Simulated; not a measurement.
# Ta2Te6Au2, r2SCAN: a self-consistent calculation at fixed positions

Program: an electronic-structure code (development build), plane waves with its own PAW datasets. The cell is a known structure type with other elements put in, at an estimated volume. It was generated, and needn't be a real material.

## Input

Lengths are in Å, energies in eV and positions fractional. Keys for the starting density, mixing and convergence are left out.

```yaml
crystal:
  lattice:
    - [7.573761, 0.0, 0.0]
    - [0.0, 3.706613, 0.0]
    - [-3.344551, 0.0, 9.625886]
  atoms:
    - { symbol: Ta, position: [0.3339, 0.3443, 0.30055] }
    - { symbol: Ta, position: [0.6661, 0.8443, 0.69945] }
    - { symbol: Te, position: [0.9392, 0.362, 0.1864] }
    - { symbol: Te, position: [0.0608, 0.862, 0.8136] }
    - { symbol: Te, position: [0.4835, 0.863, 0.1588] }
    - { symbol: Te, position: [0.5165, 0.363, 0.8412] }
    - { symbol: Te, position: [0.7177, 0.367, 0.497] }
    - { symbol: Te, position: [0.2823, 0.867, 0.503] }
    - { symbol: Au, position: [0.1151, 0.863, 0.0891] }
    - { symbol: Au, position: [0.8849, 0.363, 0.9109] }
kpoints:
  mp_grid: { grid: [3, 5, 2], shift: [0.0, 0.5, 0.0] }
magnetization:
  spin_polarized: false
scf:
  occupations: { method: fermi_dirac }
  lower_state_search: "off"
hamiltonian:
  pseudopotentials: { kind: paw }
  xc: r2scan
basis:
  ecutwfc: 500
```

## Result

- Free energy: -88186.4534 eV per cell, -8818.6453 eV per atom (its zero depends on the PAW datasets)
- Energy extrapolated to zero smearing: -88186.4091 eV per cell
- Valence electrons: 160
- k-points at the start of the run: 12
- Spin: not polarised

Electrons near each atom are the smooth valence density's integral over a sphere (radii in Å: Ta 1.40, Te 1.40, Au 1.40). The spheres may overlap, only waves up to 11 Å⁻¹ are summed, and the values aren't ionic charges.

| Atom | Electrons |
|---|---|
| Ta 1 | 11.03 |
| Ta 2 | 11.03 |
| Te 3 | 14.23 |
| Te 4 | 14.23 |
| Te 5 | 14.19 |
| Te 6 | 14.19 |
| Te 7 | 14.16 |
| Te 8 | 14.16 |
| Au 9 | 18.19 |
| Au 10 | 18.19 |

Long-wave Fourier components of the smooth valence density, as its integral over the cell times exp(-iG·r), in electrons:

| h k l | d, Å | Re | Im |
|---|---|---|---|
| 0 0 1 | 9.626 | 20.9 | 0.00 |
| 1 0 0 | 7.154 | 6.87 | 0.00 |
| 1 0 -1 | 6.934 | 48.6 | 0.00 |
| 1 0 1 | 5.009 | 3.43 | 0.00 |
| 0 0 2 | 4.813 | -4.59 | 0.00 |
| 1 0 -2 | 4.787 | 12.0 | 0.00 |
| 2 0 -1 | 3.783 | 27.2 | 0.00 |
| 2 0 0 | 3.577 | 12.5 | 0.00 |
| 1 0 2 | 3.497 | 0.57 | 0.00 |
| 2 0 -2 | 3.467 | -14.6 | 0.00 |
| 0 1 1 | 3.459 | -3.13 | 0.28 |
| 0 1 -1 | 3.459 | 3.13 | -0.28 |
| 1 0 -3 | 3.370 | 9.93 | 0.00 |
| 1 1 0 | 3.291 | 24.4 | -23.6 |

This state isn't known to be the ground state.
